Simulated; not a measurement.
# ThTe, r2SCAN: a self-consistent calculation at fixed positions

Program: an electronic-structure code (development build), plane waves with its own PAW datasets. The cell matches entry 1527468 of the Crystallography Open Database, at 1.033 times its volume per atom.

## Input

Lengths are in Å, energies in eV and positions fractional. Keys for the starting density, mixing and convergence are left out.

```yaml
crystal:
  lattice:
    - [3.865704, 0.0, 0.0]
    - [0.0, 3.865704, 0.0]
    - [0.0, 0.0, 3.865704]
  atoms:
    - { symbol: Th, position: [0.0, 0.0, 0.0] }
    - { symbol: Te, position: [0.5, 0.5, 0.5] }
kpoints:
  mp_grid: { grid: [5, 5, 5], shift: [0.0, 0.0, 0.0] }
magnetization:
  spin_polarized: false
scf:
  occupations: { method: fermi_dirac, width: 0.0876 }
  lower_state_search: "off"
hamiltonian:
  pseudopotentials: { kind: paw }
  xc: r2scan
basis:
  ecutwfc: 500
```

## Result

- Free energy: -20241.8468 eV per cell, -10120.9234 eV per atom (its zero depends on the PAW datasets)
- Energy extrapolated to zero smearing: -20241.8233 eV per cell
- Valence electrons: 28
- k-points at the start of the run: 10
- Spin: not polarised

Electrons near each atom are the smooth valence density's integral over a sphere (radii in Å: Th 1.40, Te 1.40). The spheres may overlap, only waves up to 11 Å⁻¹ are summed, and the values aren't ionic charges.

| Atom | Electrons |
|---|---|
| Th 1 | 8.53 |
| Te 2 | 14.26 |

Long-wave Fourier components of the smooth valence density, as its integral over the cell times exp(-iG·r), in electrons:

| h k l | d, Å | Re | Im |
|---|---|---|---|
| 0 0 1 | 3.866 | -5.58 | 0.00 |
| 0 1 0 | 3.866 | -5.58 | 0.00 |
| 1 0 0 | 3.866 | -5.58 | 0.00 |
| 0 1 1 | 2.733 | 11.6 | 0.00 |
| 0 1 -1 | 2.733 | 11.6 | 0.00 |
| 1 0 1 | 2.733 | 11.6 | 0.00 |
| 1 0 -1 | 2.733 | 11.6 | 0.00 |
| 1 1 0 | 2.733 | 11.6 | 0.00 |
| 1 -1 0 | 2.733 | 11.6 | 0.00 |
| 1 1 1 | 2.232 | -5.29 | 0.00 |
| 1 1 -1 | 2.232 | -5.29 | 0.00 |
| 1 -1 1 | 2.232 | -5.29 | 0.00 |
| 1 -1 -1 | 2.232 | -5.29 | 0.00 |
| 0 0 2 | 1.933 | 6.64 | 0.00 |

This state isn't known to be the ground state.
